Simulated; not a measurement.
# TaN3, PBE with spin-orbit coupling: a self-consistent calculation at fixed positions

Program: an electronic-structure code (development build), plane waves with its own PAW datasets. The cell is a known structure type with other elements put in, then strained and with its atoms displaced. It was generated, and needn't be a real material.

## Input

Lengths are in Å, energies in eV and positions fractional. Keys for the starting density, mixing and convergence are left out.

```yaml
crystal:
  lattice:
    - [-0.013171, 3.080874, -0.105199]
    - [3.027505, -0.013171, -0.135832]
    - [1.662894, 1.654459, -3.765363]
  atoms:
    - { symbol: Ta, position: [0.004197, 0.987311, 0.022863] }
    - { symbol: "N", position: [0.757259, 0.265741, 0.491268] }
    - { symbol: "N", position: [0.264323, 0.769763, 0.488871] }
    - { symbol: "N", position: [0.495383, 0.503324, 0.001674] }
kpoints:
  mp_grid: { grid: [6, 7, 5], shift: [0.0, 0.0, 0.0] }
magnetization:
  noncollinear: true
  spin_orbit: true
scf:
  occupations: { method: fermi_dirac, width: 0.0147 }
hamiltonian:
  pseudopotentials: { kind: paw_fr }
  xc: pbe
basis:
  ecutwfc: 420
```

## Result

- Free energy: -11102.4389 eV per cell, -2775.6097 eV per atom (its zero depends on the PAW datasets)
- Energy extrapolated to zero smearing: -11102.4383 eV per cell
- Valence electrons: 28
- k-points at the start of the run: 106
- Spin: spinor wavefunctions, with every site's spin moment under 0.01 μB

Electrons near each atom are the smooth valence density's integral over a sphere (radii in Å: Ta 1.40, N 1.02). The spheres may overlap, only waves up to 11 Å⁻¹ are summed, and the values aren't ionic charges.

| Atom | Electrons |
|---|---|
| Ta 1 | 11.58 |
| N 2 | 4.65 |
| N 3 | 4.63 |
| N 4 | 4.95 |

Long-wave Fourier components of the smooth valence density, as its integral over the cell times exp(-iG·r), in electrons:

| h k l | d, Å | Re | Im |
|---|---|---|---|
| 0 0 1 | 3.628 | 4.10 | -1.65 |
| 1 0 1 | 2.903 | 2.96 | -1.15 |
| 0 1 1 | 2.878 | 2.88 | -0.30 |
| 1 0 0 | 2.765 | 2.56 | -0.21 |
| 0 1 0 | 2.704 | 2.62 | 0.55 |
| 1 -1 0 | 2.168 | 1.72 | -0.52 |
| 1 1 1 | 2.140 | 1.70 | 0.17 |
| 0 1 2 | 1.974 | 1.25 | -0.64 |
| 1 0 2 | 1.967 | 1.10 | -1.08 |
| 1 1 2 | 1.939 | 8.92 | -0.99 |
| 1 -1 -1 | 1.874 | 8.36 | 0.16 |
| 1 -1 1 | 1.849 | 8.04 | -0.28 |
| 1 0 -1 | 1.841 | 1.08 | 0.23 |
| 0 0 2 | 1.814 | 7.66 | -0.44 |

This state isn't known to be the ground state.
